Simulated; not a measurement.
# C6Ir2, PBE: a self-consistent calculation at fixed positions

Program: an electronic-structure code (development build), plane waves with its own PAW datasets. The cell is a known structure type with other elements put in, at an estimated volume. It was generated, and needn't be a real material.

## Input

Lengths are in Å, energies in eV and positions fractional. Keys for the starting density, mixing and convergence are left out.

```yaml
crystal:
  lattice:
    - [4.124147, 0.0, 0.0]
    - [0.0, 4.124147, 0.0]
    - [0.0, 0.0, 4.124147]
  atoms:
    - { symbol: C, position: [0.25, 0.0, 0.5] }
    - { symbol: C, position: [0.5, 0.75, 0.0] }
    - { symbol: C, position: [0.75, 0.0, 0.5] }
    - { symbol: C, position: [0.5, 0.25, 0.0] }
    - { symbol: C, position: [0.0, 0.5, 0.75] }
    - { symbol: C, position: [0.0, 0.5, 0.25] }
    - { symbol: Ir, position: [0.0, 0.0, 0.0] }
    - { symbol: Ir, position: [0.5, 0.5, 0.5] }
kpoints:
  mp_grid: { grid: [5, 5, 5], shift: [0.0, 0.0, 0.0] }
magnetization:
  spin_polarized: false
scf:
  occupations: { method: cold, width: 0.1177 }
  lower_state_search: "off"
hamiltonian:
  pseudopotentials: { kind: paw }
  xc: pbe
basis:
  ecutwfc: 420
```

## Result

- Free energy: -25354.8807 eV per cell, -3169.3601 eV per atom (its zero depends on the PAW datasets)
- Energy extrapolated to zero smearing: -25354.8840 eV per cell
- Valence electrons: 58
- k-points at the start of the run: 10
- Spin: not polarised

Electrons near each atom are the smooth valence density's integral over a sphere (radii in Å: C 1.06, Ir 1.40). The spheres may overlap, only waves up to 11 Å⁻¹ are summed, and the values aren't ionic charges.

| Atom | Electrons |
|---|---|
| C 1 | 3.53 |
| C 2 | 3.53 |
| C 3 | 3.53 |
| C 4 | 3.53 |
| C 5 | 3.53 |
| C 6 | 3.53 |
| Ir 7 | 16.23 |
| Ir 8 | 16.23 |

Long-wave Fourier components of the smooth valence density, as its integral over the cell times exp(-iG·r), in electrons:

| h k l | d, Å | Re | Im |
|---|---|---|---|
| 0 1 1 | 2.916 | 14.8 | 0.00 |
| 0 1 -1 | 2.916 | 14.8 | 0.00 |
| 1 0 1 | 2.916 | 14.8 | 0.00 |
| 1 0 -1 | 2.916 | 14.8 | 0.00 |
| 1 1 0 | 2.916 | 14.8 | 0.00 |
| 1 -1 0 | 2.916 | 14.8 | 0.00 |
| 0 0 2 | 2.062 | 14.2 | 0.00 |
| 0 2 0 | 2.062 | 14.2 | 0.00 |
| 2 0 0 | 2.062 | 14.2 | 0.00 |
| 0 1 2 | 1.844 | 3.66 | 0.00 |
| 0 1 -2 | 1.844 | 3.66 | 0.00 |
| 0 2 1 | 1.844 | -3.66 | 0.00 |
| 0 2 -1 | 1.844 | -3.66 | 0.00 |
| 1 0 2 | 1.844 | -3.66 | 0.00 |

This state isn't known to be the ground state.
